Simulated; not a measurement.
# La2In2Pd4, PBE: a self-consistent calculation at fixed positions

Program: an electronic-structure code (development build), plane waves with its own PAW datasets. The cell is strained, with displaced atoms. It was generated, and needn't be a real material.

## Input

Lengths are in Å, energies in eV and positions fractional. Keys for the starting density, mixing and convergence are left out.

```yaml
crystal:
  lattice:
    - [2.417644, 3.932848, 0.133791]
    - [-2.390949, 3.917436, 0.102747]
    - [0.062522, 0.275041, 9.292835]
  atoms:
    - { symbol: La, position: [0.333691, 0.322488, 0.25071] }
    - { symbol: La, position: [0.650041, 0.685099, 0.755126] }
    - { symbol: In, position: [0.998311, 0.996916, 0.000193] }
    - { symbol: In, position: [0.996527, 0.001243, 0.490144] }
    - { symbol: Pd, position: [0.323165, 0.335601, 0.577566] }
    - { symbol: Pd, position: [0.652711, 0.674525, 0.073351] }
    - { symbol: Pd, position: [0.347917, 0.333103, 0.916936] }
    - { symbol: Pd, position: [0.678949, 0.648639, 0.426206] }
kpoints:
  mp_grid: { grid: [5, 5, 2], shift: [0.0, 0.5, 0.5] }
magnetization:
  spin_polarized: false
scf:
  occupations: { method: fermi_dirac }
  lower_state_search: "off"
hamiltonian:
  pseudopotentials: { kind: paw }
  xc: pbe
basis:
  ecutwfc: 420
```

## Result

- Free energy: -51593.4075 eV per cell, -6449.1759 eV per atom (its zero depends on the PAW datasets)
- Energy extrapolated to zero smearing: -51593.3317 eV per cell
- Valence electrons: 120
- k-points at the start of the run: 25
- Spin: not polarised

Electrons near each atom are the smooth valence density's integral over a sphere (radii in Å: La 1.40, In 1.40, Pd 1.40). The spheres may overlap, only waves up to 11 Å⁻¹ are summed, and the values aren't ionic charges.

| Atom | Electrons |
|---|---|
| La 1 | 8.23 |
| La 2 | 8.25 |
| In 3 | 11.60 |
| In 4 | 11.60 |
| Pd 5 | 17.31 |
| Pd 6 | 17.34 |
| Pd 7 | 17.34 |
| Pd 8 | 17.34 |

Long-wave Fourier components of the smooth valence density, as the integral over the cell of the density times exp(-iG·r), in electrons:

| h k l | d, Å | Re | Im |
|---|---|---|---|
| 0 0 1 | 9.280 | 0.03 | 0.51 |
| 0 0 2 | 4.640 | 40.1 | 2.33 |
| 1 0 0 | 4.110 | -16.5 | 0.08 |
| 0 1 0 | 4.088 | -15.4 | -0.22 |
| 1 1 0 | 3.920 | -14.1 | -0.05 |
| 1 0 1 | 3.818 | 9.08 | -1.48 |
| 0 1 1 | 3.769 | 13.4 | 1.00 |
| 0 1 -1 | 3.713 | -9.64 | 2.18 |
| 1 0 -1 | 3.700 | -15.7 | 1.88 |
| 1 1 1 | 3.691 | -11.2 | -0.40 |
| 1 1 -1 | 3.536 | 14.2 | 1.45 |
| 1 0 2 | 3.143 | 5.02 | 2.51 |
| 0 1 2 | 3.098 | 6.04 | 0.61 |
| 0 0 3 | 3.093 | -1.36 | -1.13 |

This state isn't known to be the ground state.
